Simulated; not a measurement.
# In2Ge4Pr4, a composed functional: a self-consistent calculation at fixed positions

Program: an electronic-structure code (development build), plane waves with its own PAW datasets. The cell is strained, with displaced atoms. It was generated, and needn't be a real material.

## Input

Lengths are in Å, energies in eV and positions fractional. Keys for the starting density, mixing and convergence are left out.

```yaml
crystal:
  lattice:
    - [7.601008, 0.002171, 1.2e-05]
    - [0.002171, 7.604039, 0.003887]
    - [7.0e-06, 0.002243, 4.386975]
  atoms:
    - { symbol: In, position: [0.974346, 0.995641, 0.03926] }
    - { symbol: In, position: [0.492307, 0.506245, 0.008182] }
    - { symbol: Ge, position: [0.385117, 0.879747, 0.011294] }
    - { symbol: Ge, position: [0.105137, 0.3914, 0.988763] }
    - { symbol: Ge, position: [0.601901, 0.138796, 0.98771] }
    - { symbol: Ge, position: [0.889431, 0.603754, 0.971074] }
    - { symbol: Pr, position: [0.182477, 0.654814, 0.495399] }
    - { symbol: Pr, position: [0.314389, 0.168898, 0.50157] }
    - { symbol: Pr, position: [0.826463, 0.338274, 0.547656] }
    - { symbol: Pr, position: [0.660348, 0.804776, 0.469095] }
kpoints:
  mp_grid: { grid: [3, 3, 4], shift: [0.0, 0.0, 0.5] }
magnetization:
  spin_polarized: false
scf:
  occupations: { method: fermi_dirac, width: 0.0115 }
  lower_state_search: "off"
hamiltonian:
  pseudopotentials: { kind: paw }
  xc: { exchange: { pbe: 0.86, b88: 0.14 }, correlation: lyp }
basis:
  ecutwfc: 420
```

## Result

- Free energy: -56109.7778 eV per cell, -5610.9778 eV per atom (its zero depends on the PAW datasets)
- Energy extrapolated to zero smearing: -56109.7631 eV per cell
- Valence electrons: 134
- k-points at the start of the run: 18
- Spin: not polarised

Electrons near each atom are the smooth valence density's integral over a sphere (radii in Å: In 1.40, Ge 1.40, Pr 1.40). The spheres may overlap, only waves up to 11 Å⁻¹ are summed, and the values aren't ionic charges.

| Atom | Electrons |
|---|---|
| In 1 | 11.44 |
| In 2 | 11.53 |
| Ge 3 | 13.06 |
| Ge 4 | 13.22 |
| Ge 5 | 13.03 |
| Ge 6 | 13.21 |
| Pr 7 | 10.48 |
| Pr 8 | 10.45 |
| Pr 9 | 10.49 |
| Pr 10 | 10.44 |

Long-wave Fourier components of the smooth valence density, as its integral over the cell times exp(-iG·r), in electrons:

| h k l | d, Å | Re | Im |
|---|---|---|---|
| 0 1 0 | 7.604 | -5.60 | -0.08 |
| 1 0 0 | 7.601 | -0.67 | -0.26 |
| 1 1 0 | 5.377 | -14.3 | -1.85 |
| 1 -1 0 | 5.374 | -15.8 | 0.88 |
| 0 0 1 | 4.387 | 32.1 | 0.79 |
| 0 2 0 | 3.802 | 6.45 | -1.79 |
| 0 1 1 | 3.802 | 3.59 | -6.56 |
| 2 0 0 | 3.800 | 9.47 | 3.50 |
| 1 0 1 | 3.800 | -2.28 | 3.60 |
| 1 0 -1 | 3.800 | 2.45 | -0.40 |
| 0 1 -1 | 3.798 | -4.51 | 4.33 |
| 1 2 0 | 3.401 | 12.7 | 0.42 |
| 1 1 1 | 3.401 | 0.95 | -0.15 |
| 2 1 0 | 3.400 | -8.83 | 2.53 |

This state isn't known to be the ground state.
